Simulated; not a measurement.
# Cl6Sr2ReDy, RPBE +U: a self-consistent calculation at fixed positions

Program: an electronic-structure code (development build), plane waves with its own PAW datasets. The cell is a slab in vacuum. It was generated, and needn't be a real material.

## Input

Lengths are in Å, energies in eV and positions fractional. Keys for the starting density, mixing and convergence are left out.

```yaml
crystal:
  lattice:
    - [7.030247, 0.0, 0.0]
    - [3.459609, -6.049234, 0.0]
    - [0.0, 0.0, 14.539681]
  atoms:
    - { symbol: Cl, position: [0.065906, 0.53748, 0.361898] }
    - { symbol: Cl, position: [0.349468, 0.368467, 0.153445] }
    - { symbol: Cl, position: [0.312656, 0.923657, 0.146589] }
    - { symbol: Cl, position: [0.036627, 0.044894, 0.334178] }
    - { symbol: Cl, position: [0.54591, 0.012485, 0.354967] }
    - { symbol: Cl, position: [0.903308, 0.334196, 0.149445] }
    - { symbol: Sr, position: [0.456517, 0.618037, 0.366944] }
    - { symbol: Sr, position: [0.820382, 0.925701, 0.169271] }
    - { symbol: Re, position: [0.205123, 0.185214, 0.230522], spin: 2.0 }
    - { symbol: Dy, position: [0.497297, 0.56206, 0.046979], spin: 5.0 }
kpoints:
  mp_grid: { grid: [3, 3, 1], shift: [0.5, 0.0, 0.0] }
magnetization:
  spin_polarized: true
scf:
  occupations: { method: fermi_dirac }
hamiltonian:
  pseudopotentials: { kind: paw }
  xc: rpbe
  hubbard:
    projectors: all-electron-ortho-atomic
    sites:
      - { species: Dy, l: f, u_eff: 2.34 }
      - { species: Re, l: d, u_eff: 3.86 }
basis:
  ecutwfc: 420
```

## Result

- Free energy: -35104.2065 eV per cell, -3510.4206 eV per atom (its zero depends on the PAW datasets)
- Energy extrapolated to zero smearing: -35104.1592 eV per cell
- Valence electrons: 97
- k-points at the start of the run: 5
- Spin: collinear
- Total spin moment of the cell: about 4.6 μB

Electrons near each atom are the smooth valence density's integral over a sphere (radii in Å: Cl 1.28, Sr 1.40, Re 1.40, Dy 1.40). The spheres may overlap, only waves up to 11 Å⁻¹ are summed, and the values aren't ionic charges. The spin moments are the program's own, from other spheres that don't overlap.

| Atom | Electrons | Spin moment, μB |
|---|---|---|
| Cl 1 | 6.20 | 0.00 |
| Cl 2 | 6.41 | 0.00 |
| Cl 3 | 6.75 | 0.00 |
| Cl 4 | 6.30 | 0.00 |
| Cl 5 | 6.21 | 0.00 |
| Cl 6 | 6.45 | 0.00 |
| Sr 7 | 7.87 | 0.00 |
| Sr 8 | 7.88 | 0.01 |
| Re 9 | 14.38 | -0.01 |
| Dy 10 | 17.88 | 4.13 |

Long-wave Fourier components of the smooth valence density, as its integral over the cell times exp(-iG·r), in electrons:

| h k l | d, Å | Re | Im |
|---|---|---|---|
| 0 0 1 | 14.540 | 18.7 | -68.5 |
| 0 0 2 | 7.270 | -14.8 | -12.1 |
| 1 0 0 | 6.103 | -12.8 | -16.9 |
| 1 1 0 | 6.054 | 7.21 | -13.2 |
| 0 1 0 | 6.049 | -5.30 | -4.11 |
| 1 0 1 | 5.627 | -27.8 | 0.19 |
| 1 0 -1 | 5.627 | 1.75 | -0.09 |
| 1 1 1 | 5.589 | 4.96 | -3.10 |
| 1 1 -1 | 5.589 | 21.7 | -10.9 |
| 0 1 1 | 5.585 | -20.1 | -6.22 |
| 0 1 -1 | 5.585 | -2.22 | 5.21 |
| 0 0 3 | 4.847 | 4.52 | -15.6 |
| 1 0 2 | 4.674 | -18.8 | 14.6 |
| 1 0 -2 | 4.674 | -18.8 | 5.31 |

This state isn't known to be the ground state. An open f shell has many self-consistent states, and a run often ends in a higher one.
